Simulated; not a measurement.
# Ca2Zn2Cl2, r2SCAN: a self-consistent calculation at fixed positions

Program: an electronic-structure code (development build), plane waves with its own PAW datasets. The cell is a known structure type with other elements put in, then strained and with its atoms displaced. It was generated, and needn't be a real material.

## Input

Lengths are in Å, energies in eV and positions fractional. Keys for the starting density, mixing and convergence are left out.

```yaml
crystal:
  lattice:
    - [4.695681, -0.183635, 0.055373]
    - [-2.506873, 4.115573, 0.0017]
    - [0.090737, 0.055603, 8.092515]
  atoms:
    - { symbol: Ca, position: [0.02907, 0.985955, 0.245925] }
    - { symbol: Ca, position: [0.967844, 0.959229, 0.733321] }
    - { symbol: Zn, position: [0.379467, 0.669766, 0.019445] }
    - { symbol: Zn, position: [0.623788, 0.351805, 0.566862] }
    - { symbol: Cl, position: [0.350726, 0.612506, 0.455078] }
    - { symbol: Cl, position: [0.6406, 0.329071, 0.9554] }
kpoints:
  mp_grid: { grid: [5, 5, 3], shift: [0.0, 0.0, 0.5] }
magnetization:
  spin_polarized: false
scf:
  occupations: { method: fermi_dirac }
  lower_state_search: "off"
hamiltonian:
  pseudopotentials: { kind: paw }
  xc: r2scan
basis:
  ecutwfc: 500
```

## Result

- Free energy: -12464.5111 eV per cell, -2077.4185 eV per atom (its zero depends on the PAW datasets)
- Energy extrapolated to zero smearing: -12464.4297 eV per cell
- Valence electrons: 58
- k-points at the start of the run: 38
- Spin: not polarised

Electrons near each atom are the smooth valence density's integral over a sphere (radii in Å: Ca 1.40, Zn 1.40, Cl 1.28). The spheres may overlap, only waves up to 11 Å⁻¹ are summed, and the values aren't ionic charges.

| Atom | Electrons |
|---|---|
| Ca 1 | 8.30 |
| Ca 2 | 8.39 |
| Zn 3 | 11.10 |
| Zn 4 | 11.21 |
| Cl 5 | 6.23 |
| Cl 6 | 6.21 |

Long-wave Fourier components of the smooth valence density, as its integral over the cell times exp(-iG·r), in electrons:

| h k l | d, Å | Re | Im |
|---|---|---|---|
| 0 0 1 | 8.090 | 0.19 | 3.23 |
| 1 -1 0 | 4.192 | 7.50 | -2.10 |
| 0 0 2 | 4.045 | 10.5 | -6.41 |
| 0 1 0 | 4.014 | -3.07 | 2.01 |
| 1 0 0 | 3.914 | -6.48 | 0.07 |
| 1 -1 1 | 3.742 | 3.09 | 8.94 |
| 1 -1 -1 | 3.702 | -9.02 | 9.75 |
| 0 1 1 | 3.618 | 6.17 | 6.72 |
| 0 1 -1 | 3.574 | -3.61 | 9.82 |
| 1 0 1 | 3.562 | -9.13 | -7.72 |
| 1 0 -1 | 3.486 | 6.33 | -3.84 |
| 1 -1 2 | 2.930 | -19.2 | 3.45 |
| 1 -1 -2 | 2.892 | -10.0 | 4.90 |
| 0 1 2 | 2.872 | -23.4 | 1.23 |

This state isn't known to be the ground state.
